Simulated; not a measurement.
# Cd2Rh4Se8, r2SCAN: a self-consistent calculation at fixed positions

Program: an electronic-structure code (development build), plane waves with its own PAW datasets. The cell is a known structure type with other elements put in, at an estimated volume. It was generated, and needn't be a real material.

## Input

Lengths are in Å, energies in eV and positions fractional. Keys for the starting density, mixing and convergence are left out.

```yaml
crystal:
  lattice:
    - [-4.060834, 4.060834, 5.195127]
    - [4.060834, -4.060834, 5.195127]
    - [4.060834, 4.060834, -5.195127]
  atoms:
    - { symbol: Cd, position: [0.125, 0.875, 0.25] }
    - { symbol: Cd, position: [0.875, 0.125, 0.75] }
    - { symbol: Rh, position: [0.0, 0.5, 0.5] }
    - { symbol: Rh, position: [0.5, 0.5, 0.5] }
    - { symbol: Rh, position: [0.5, 0.5, 0.0] }
    - { symbol: Rh, position: [0.5, 0.0, 0.0] }
    - { symbol: Se, position: [0.7106, 0.2413, 0.4693] }
    - { symbol: Se, position: [0.2413, 0.272, 0.5307] }
    - { symbol: Se, position: [0.272, 0.2413, 0.0307] }
    - { symbol: Se, position: [0.2413, 0.7106, 0.9693] }
    - { symbol: Se, position: [0.2894, 0.7587, 0.5307] }
    - { symbol: Se, position: [0.7587, 0.2894, 0.0307] }
    - { symbol: Se, position: [0.728, 0.7587, 0.9693] }
    - { symbol: Se, position: [0.7587, 0.728, 0.4693] }
kpoints:
  mp_grid: { grid: [3, 3, 3], shift: [0.5, 0.5, 0.5] }
magnetization:
  spin_polarized: false
scf:
  occupations: { method: cold, width: 0.0188 }
  lower_state_search: "off"
hamiltonian:
  pseudopotentials: { kind: paw }
  xc: r2scan
basis:
  ecutwfc: 500
```

## Result

- Free energy: -86026.7987 eV per cell, -6144.7713 eV per atom (its zero depends on the PAW datasets)
- Energy extrapolated to zero smearing: -86026.7987 eV per cell
- Valence electrons: 236
- k-points at the start of the run: 6
- Spin: not polarised

Electrons near each atom are the smooth valence density's integral over a sphere (radii in Å: Cd 1.40, Rh 1.40, Se 1.40). The spheres may overlap, only waves up to 11 Å⁻¹ are summed, and the values aren't ionic charges.

| Atom | Electrons |
|---|---|
| Cd 1 | 18.84 |
| Cd 2 | 18.84 |
| Rh 3 | 15.91 |
| Rh 4 | 15.91 |
| Rh 5 | 15.91 |
| Rh 6 | 15.91 |
| Se 7 | 14.96 |
| Se 8 | 14.96 |
| Se 9 | 14.96 |
| Se 10 | 14.96 |
| Se 11 | 14.96 |
| Se 12 | 14.96 |
| Se 13 | 14.96 |
| Se 14 | 14.96 |

Long-wave Fourier components of the smooth valence density, as its integral over the cell times exp(-iG·r), in electrons:

| h k l | d, Å | Re | Im |
|---|---|---|---|
| 0 1 0 | 6.399 | -12.9 | 0.00 |
| 0 1 -1 | 6.399 | 12.9 | 0.00 |
| 1 0 0 | 6.399 | -12.9 | 0.00 |
| 1 0 -1 | 6.399 | -12.9 | 0.00 |
| 1 -1 1 | 4.061 | -35.1 | 0.00 |
| 1 -1 -1 | 4.061 | 35.1 | 0.00 |
| 0 2 -1 | 3.853 | -28.6 | 0.00 |
| 1 1 0 | 3.853 | 28.6 | 0.00 |
| 1 1 -2 | 3.853 | -28.6 | 0.00 |
| 2 0 -1 | 3.853 | 28.6 | 0.00 |
| 0 1 1 | 3.429 | 32.8 | 0.00 |
| 0 1 -2 | 3.429 | -32.8 | 0.00 |
| 1 0 1 | 3.429 | -32.8 | 0.00 |
| 1 0 -2 | 3.429 | -32.8 | 0.00 |

This state isn't known to be the ground state.
